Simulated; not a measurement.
# TlRe2, r2SCAN: a self-consistent calculation at fixed positions

Program: an electronic-structure code (development build), plane waves with its own PAW datasets. The cell is a known structure type with other elements put in, at an estimated volume. It was generated, and needn't be a real material.

## Input

Lengths are in Å, energies in eV and positions fractional. Keys for the starting density, mixing and convergence are left out.

```yaml
crystal:
  lattice:
    - [0.0, 3.65972, 0.0]
    - [3.65972, 0.0, 0.0]
    - [1.82986, 1.82986, -4.195137]
  atoms:
    - { symbol: Tl, position: [0.0, 0.0, 0.0] }
    - { symbol: Re, position: [0.333, 0.333, 0.334] }
    - { symbol: Re, position: [0.667, 0.667, 0.666] }
kpoints:
  mp_grid: { grid: [5, 5, 4], shift: [0.0, 0.0, 0.5] }
magnetization:
  spin_polarized: false
scf:
  occupations: { method: fermi_dirac, width: 0.0794 }
  lower_state_search: "off"
hamiltonian:
  pseudopotentials: { kind: paw }
  xc: r2scan
basis:
  ecutwfc: 500
```

## Result

- Free energy: -33216.2672 eV per cell, -11072.0891 eV per atom (its zero depends on the PAW datasets)
- Energy extrapolated to zero smearing: -33216.2343 eV per cell
- Valence electrons: 43
- k-points at the start of the run: 30
- Spin: not polarised

Electrons near each atom are the smooth valence density's integral over a sphere (radii in Å: Tl 1.40, Re 1.40). The spheres may overlap, only waves up to 11 Å⁻¹ are summed, and the values aren't ionic charges.

| Atom | Electrons |
|---|---|
| Tl 1 | 11.59 |
| Re 2 | 13.42 |
| Re 3 | 13.42 |

Long-wave Fourier components of the smooth valence density, as its integral over the cell times exp(-iG·r), in electrons:

| h k l | d, Å | Re | Im |
|---|---|---|---|
| 0 0 1 | 4.195 | -1.78 | 0.00 |
| 0 1 0 | 3.354 | -1.41 | 0.00 |
| 0 1 1 | 3.354 | -1.41 | 0.00 |
| 1 0 0 | 3.354 | -1.41 | 0.00 |
| 1 0 1 | 3.354 | -1.41 | 0.00 |
| 1 1 1 | 2.588 | 19.5 | 0.00 |
| 1 -1 0 | 2.588 | 19.5 | 0.00 |
| 0 1 2 | 2.222 | 15.4 | 0.00 |
| 0 1 -1 | 2.222 | 15.4 | 0.00 |
| 1 0 2 | 2.222 | 15.4 | 0.00 |
| 1 0 -1 | 2.222 | 15.4 | 0.00 |
| 1 1 0 | 2.203 | -0.81 | 0.00 |
| 1 1 2 | 2.203 | -0.81 | 0.00 |
| 1 -1 1 | 2.203 | -0.81 | 0.00 |

This state isn't known to be the ground state.
